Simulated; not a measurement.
# ZrAu2, r2SCAN0: a self-consistent calculation at fixed positions

Program: an electronic-structure code (development build), plane waves with its own PAW datasets. The cell is a known structure type with other elements put in, then strained and with its atoms displaced. It was generated, and needn't be a real material.

## Input

Lengths are in Å, energies in eV and positions fractional. Keys for the starting density, mixing and convergence are left out.

```yaml
crystal:
  lattice:
    - [-0.022901, 3.428679, -0.023195]
    - [3.380163, -0.022901, 0.040706]
    - [1.626632, 1.732519, -4.408649]
  atoms:
    - { symbol: Zr, position: [0.107048, 0.027851, 0.934959] }
    - { symbol: Au, position: [0.343532, 0.380192, 0.283081] }
    - { symbol: Au, position: [0.660981, 0.603939, 0.760924] }
kpoints:
  mp_grid: { grid: [3, 3, 2], shift: [0, 0, 0] }
magnetization:
  spin_polarized: false
scf:
  occupations: { method: fermi_dirac, width: 0.0423 }
hamiltonian:
  pseudopotentials: { kind: paw }
  xc: r2scan0
basis:
  ecutwfc: 500
```

## Result

The hybrid ran on the mesh above. Its free energy and density were then corrected to a 6×6×4 mesh, by adding the change that an r2SCAN run showed between the two meshes.

- Free energy: -30513.3226 eV per cell, -10171.1075 eV per atom (its zero depends on the PAW datasets)
- Valence electrons: 50
- k-points at the start of the run: 10
- Spin: not polarised

Electrons near each atom are the smooth valence density's integral over a sphere (radii in Å: Zr 1.40, Au 1.40). The spheres may overlap, only waves up to 11 Å⁻¹ are summed, and the values aren't ionic charges.

| Atom | Electrons |
|---|---|
| Zr 1 | 10.52 |
| Au 2 | 18.29 |
| Au 3 | 18.63 |

Long-wave Fourier components of the smooth valence density, as the integral over the cell of the density times exp(-iG·r), in electrons:

| h k l | d, Å | Re | Im |
|---|---|---|---|
| 0 0 1 | 4.416 | 5.57 | 3.60 |
| 1 0 1 | 3.210 | -13.5 | 1.34 |
| 1 0 0 | 3.182 | -8.50 | -3.80 |
| 0 1 0 | 3.181 | -12.6 | -2.06 |
| 0 1 1 | 3.131 | -8.36 | 2.74 |
| 1 -1 0 | 2.423 | 21.6 | -3.18 |
| 1 1 1 | 2.391 | 22.0 | -3.66 |
| 1 0 2 | 2.248 | 14.4 | -2.55 |
| 0 1 -1 | 2.246 | 14.7 | 0.03 |
| 1 0 -1 | 2.219 | 16.2 | -1.58 |
| 0 0 2 | 2.208 | -13.1 | 7.31 |
| 0 1 2 | 2.194 | 16.4 | -0.82 |
| 1 -1 1 | 2.148 | 7.07 | -1.10 |
| 1 1 0 | 2.109 | 0.42 | -2.67 |

This state isn't known to be the ground state.
